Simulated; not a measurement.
# O5Sm, r2SCAN: a self-consistent calculation at fixed positions

Program: an electronic-structure code (development build), plane waves with its own PAW datasets. The system is an isolated atom, molecule or cluster in a periodic box.

## Input

Lengths are in Å, energies in eV and positions fractional. Keys for the starting density, mixing and convergence are left out.

```yaml
crystal:
  lattice:
    - [16.203766, 0.0, 0.0]
    - [0.0, 16.15435, 0.0]
    - [0.0, 0.0, 14.354463]
  atoms:
    - { symbol: O, position: [0.504809322, 0.512257291, 0.414378838] }
    - { symbol: Sm, position: [0.500825686, 0.498719683, 0.56667931], spin: 5 }
    - { symbol: O, position: [0.367086631, 0.465315299, 0.555875907] }
    - { symbol: O, position: [0.538200957, 0.368209544, 0.554367032] }
    - { symbol: O, position: [0.461835294, 0.631790456, 0.585621162] }
    - { symbol: O, position: [0.632913369, 0.535112809, 0.578273625] }
kpoints:
  mp_grid: { grid: [1, 1, 1], shift: [0.0, 0.0, 0.0] }
magnetization:
  spin_polarized: true
scf:
  occupations: { method: fermi_dirac }
hamiltonian:
  pseudopotentials: { kind: paw }
  xc: r2scan
basis:
  ecutwfc: 500
```

## Result

- Free energy: -11085.5679 eV per cell, -1847.5946 eV per atom (its zero depends on the PAW datasets)
- Energy extrapolated to zero smearing: -11085.5405 eV per cell
- Valence electrons: 46
- k-points at the start of the run: 1
- Spin: collinear
- Total spin moment of the cell: about -2.0 μB

Electrons near each atom are the smooth valence density's integral over a sphere (radii in Å: O 0.95, Sm 1.40). The spheres may overlap, only waves up to 11 Å⁻¹ are summed, and the values aren't ionic charges. The spin moments are the program's own, from other spheres that don't overlap.

| Atom | Electrons | Spin moment, μB |
|---|---|---|
| O 1 | 5.26 | -1.27 |
| Sm 2 | 13.89 | 4.79 |
| O 3 | 5.25 | -1.32 |
| O 4 | 5.27 | -1.28 |
| O 5 | 5.25 | -1.32 |
| O 6 | 5.26 | -1.31 |

Long-wave Fourier components of the smooth valence density, as its integral over the cell times exp(-iG·r), in electrons:

| h k l | d, Å | Re | Im |
|---|---|---|---|
| 1 0 0 | 16.204 | -40.9 | 0.27 |
| 0 1 0 | 16.154 | -41.0 | 0.37 |
| 0 0 1 | 14.354 | -40.7 | 12.9 |
| 1 1 0 | 11.440 | 36.4 | -0.62 |
| 1 -1 0 | 11.440 | 36.0 | 0.10 |
| 1 0 1 | 10.745 | 35.8 | -11.0 |
| 1 0 -1 | 10.745 | 36.4 | 10.8 |
| 0 1 1 | 10.730 | 35.5 | -10.8 |
| 0 1 -1 | 10.730 | 36.9 | 11.1 |
| 1 1 1 | 8.947 | -31.2 | 9.13 |
| 1 1 -1 | 8.947 | -33.0 | -9.24 |
| 1 -1 1 | 8.947 | -32.1 | 9.10 |
| 1 -1 -1 | 8.947 | -31.6 | -8.78 |
| 2 0 0 | 8.102 | 28.9 | -0.51 |

This state isn't known to be the ground state.
